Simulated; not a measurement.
# Ba4Sb4Zn, a composed functional: a self-consistent calculation at fixed positions

Program: an electronic-structure code (development build), plane waves with its own PAW datasets. The cell is a crystal's, with a point defect. It was generated, and needn't be a real material.

## Input

Lengths are in Å, energies in eV and positions fractional. Keys for the starting density, mixing and convergence are left out.

```yaml
crystal:
  lattice:
    - [-0.212886, 0.001874, 7.095907]
    - [6.975869, -3.704082, 3.330832]
    - [7.083247, 3.496745, -3.763138]
  atoms:
    - { symbol: Ba, position: [0.330404, 0.016265, 0.696725] }
    - { symbol: Ba, position: [0.70317, 0.930614, 0.33889] }
    - { symbol: Ba, position: [0.234456, 0.644057, 0.119416] }
    - { symbol: Ba, position: [0.807915, 0.351704, 0.941713] }
    - { symbol: Sb, position: [0.26994, 0.842704, 0.363178] }
    - { symbol: Sb, position: [0.710631, 0.134477, 0.60831] }
    - { symbol: Sb, position: [0.222603, 0.402718, 0.85874] }
    - { symbol: Sb, position: [0.825374, 0.596944, 0.187047] }
    - { symbol: Zn, position: [0.239007, 0.519031, 0.500885] }
kpoints:
  mp_grid: { grid: [4, 3, 3], shift: [0.5, 0.5, 0.5] }
magnetization:
  spin_polarized: false
scf:
  occupations: { method: gaussian, width: 0.0139 }
  lower_state_search: "off"
hamiltonian:
  pseudopotentials: { kind: paw }
  xc: { exchange: r2scan, correlation: pbe }
basis:
  ecutwfc: 500
```

## Result

- Free energy: -53183.5900 eV per cell, -5909.2878 eV per atom (its zero depends on the PAW datasets)
- Energy extrapolated to zero smearing: -53183.5896 eV per cell
- Valence electrons: 112
- k-points at the start of the run: 18
- Spin: not polarised

Electrons near each atom are the smooth valence density's integral over a sphere (radii in Å: Ba 1.40, Sb 1.40, Zn 1.40). The spheres may overlap, only waves up to 11 Å⁻¹ are summed, and the values aren't ionic charges.

| Atom | Electrons |
|---|---|
| Ba 1 | 7.33 |
| Ba 2 | 7.36 |
| Ba 3 | 7.40 |
| Ba 4 | 7.34 |
| Sb 5 | 13.19 |
| Sb 6 | 13.09 |
| Sb 7 | 13.08 |
| Sb 8 | 13.22 |
| Zn 9 | 11.14 |

Long-wave Fourier components of the smooth valence density, as its integral over the cell times exp(-iG·r), in electrons:

| h k l | d, Å | Re | Im |
|---|---|---|---|
| 0 1 1 | 7.018 | 11.8 | -1.02 |
| 1 0 -1 | 6.486 | 4.36 | 10.9 |
| 0 1 0 | 6.484 | -11.4 | 4.77 |
| 0 0 1 | 6.331 | -10.4 | -5.34 |
| 1 1 0 | 6.176 | -2.78 | 14.7 |
| 1 1 -1 | 5.053 | -0.96 | -11.0 |
| 1 0 0 | 5.048 | 1.83 | -11.5 |
| 1 -1 -1 | 4.228 | 25.5 | -11.0 |
| 1 0 -2 | 4.145 | -22.7 | -6.32 |
| 1 2 0 | 4.057 | 23.2 | -9.14 |
| 1 -1 -2 | 4.018 | 4.36 | 11.2 |
| 1 1 1 | 3.979 | -22.0 | -12.0 |
| 0 2 1 | 3.977 | -11.1 | 10.0 |
| 0 1 2 | 3.871 | -10.9 | -9.41 |

This state isn't known to be the ground state.
